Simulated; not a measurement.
# C2, PBE: a self-consistent calculation at fixed positions

Program: an electronic-structure code (development build), plane waves with its own PAW datasets. The cell matches entry 9012295 of the Crystallography Open Database, at 1.020 times its volume per atom.

## Input

Lengths are in Å, energies in eV and positions fractional. Keys for the starting density, mixing and convergence are left out.

```yaml
crystal:
  lattice:
    - [0.0, 1.795256, 1.795256]
    - [1.795256, 0.0, 1.795256]
    - [1.795256, 1.795256, 0.0]
  atoms:
    - { symbol: C, position: [0.0, 0.0, 0.0] }
    - { symbol: C, position: [0.25, 0.25, 0.25] }
kpoints:
  mp_grid: { grid: [8, 8, 8], shift: [0.0, 0.0, 0.0] }
magnetization:
  spin_polarized: false
scf:
  occupations: { method: fermi_dirac }
hamiltonian:
  pseudopotentials: { kind: paw }
  xc: pbe
basis:
  ecutwfc: 420
```

## Result

- Free energy: -501.6110 eV per cell, -250.8055 eV per atom (its zero depends on the PAW datasets)
- Energy extrapolated to zero smearing: -501.6110 eV per cell
- Valence electrons: 8
- k-points at the start of the run: 29
- Spin: not polarised

Electrons near each atom are the smooth valence density's integral over a sphere (radii in Å: C 1.06). The spheres may overlap, only waves up to 11 Å⁻¹ are summed, and the values aren't ionic charges.

| Atom | Electrons |
|---|---|
| C 1 | 4.65 |
| C 2 | 4.65 |

Long-wave Fourier components of the smooth valence density, as its integral over the cell times exp(-iG·r), in electrons:

| h k l | d, Å | Re | Im |
|---|---|---|---|
| 0 1 0 | 2.073 | 1.39 | -1.39 |
| 1 0 0 | 2.073 | 1.39 | -1.39 |
| 0 0 1 | 2.073 | 1.39 | -1.39 |
| 1 1 1 | 2.073 | 1.39 | 1.39 |
| 0 1 -1 | 1.269 | 0.40 | 0.00 |
| 1 0 -1 | 1.269 | 0.40 | 0.00 |
| 1 -1 0 | 1.269 | 0.40 | 0.00 |
| 1 2 1 | 1.269 | 0.40 | 0.00 |
| 2 1 1 | 1.269 | 0.40 | 0.00 |
| 1 1 2 | 1.269 | 0.40 | 0.00 |
| 0 2 0 | 1.036 | 0.00 | -0.23 |
| 2 0 0 | 1.036 | 0.00 | -0.23 |
| 0 0 2 | 1.036 | 0.00 | -0.23 |
| 2 2 2 | 1.036 | 0.00 | 0.23 |

This state isn't known to be the ground state.
